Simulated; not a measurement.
# V2O, PBE: a self-consistent calculation at fixed positions

Program: an electronic-structure code (development build), plane waves with its own PAW datasets. The cell is a known structure type with other elements put in, at an estimated volume. It was generated, and needn't be a real material.

## Input

Lengths are in Å, energies in eV and positions fractional. Keys for the starting density, mixing and convergence are left out.

```yaml
crystal:
  lattice:
    - [2.287939, 1.538972, 0.0]
    - [2.287939, -1.538972, 0.0]
    - [0.438576, 0.0, -4.554814]
  atoms:
    - { symbol: V, position: [0.0, 0.0, 0.0] }
    - { symbol: V, position: [0.5, 0.5, 0.5] }
    - { symbol: O, position: [0.75, 0.75, 0.75] }
kpoints:
  mp_grid: { grid: [7, 7, 4], shift: [0.0, 0.0, 0.5] }
magnetization:
  spin_polarized: false
scf:
  occupations: { method: methfessel_paxton, width: 0.0152 }
  lower_state_search: "off"
hamiltonian:
  pseudopotentials: { kind: paw }
  xc: pbe
basis:
  ecutwfc: 420
```

## Result

- Free energy: -6391.7240 eV per cell, -2130.5747 eV per atom (its zero depends on the PAW datasets)
- Energy extrapolated to zero smearing: -6391.7240 eV per cell
- Valence electrons: 32
- k-points at the start of the run: 56
- Spin: not polarised

Electrons near each atom are the smooth valence density's integral over a sphere (radii in Å: V 1.40, O 0.95). The spheres may overlap, only waves up to 11 Å⁻¹ are summed, and the values aren't ionic charges.

| Atom | Electrons |
|---|---|
| V 1 | 13.21 |
| V 2 | 13.21 |
| O 3 | 6.04 |

Long-wave Fourier components of the smooth valence density, as its integral over the cell times exp(-iG·r), in electrons:

| h k l | d, Å | Re | Im |
|---|---|---|---|
| 0 0 1 | 4.555 | 0.00 | 5.02 |
| 0 1 0 | 2.550 | 0.00 | 3.89 |
| 1 0 0 | 2.550 | 0.00 | 3.89 |
| 0 1 1 | 2.278 | 9.62 | 0.00 |
| 1 0 1 | 2.278 | 9.62 | 0.00 |
| 0 0 2 | 2.277 | 9.61 | 0.00 |
| 1 1 0 | 2.277 | 9.64 | 0.00 |
| 0 1 -1 | 2.176 | 15.9 | 0.00 |
| 1 0 -1 | 2.176 | 15.9 | 0.00 |
| 1 1 1 | 2.120 | 0.00 | -3.07 |
| 1 1 -1 | 1.963 | 0.00 | 2.97 |
| 0 1 2 | 1.746 | 0.00 | -2.36 |
| 1 0 2 | 1.746 | 0.00 | -2.36 |
| 1 1 2 | 1.694 | 11.4 | 0.00 |

This state isn't known to be the ground state.
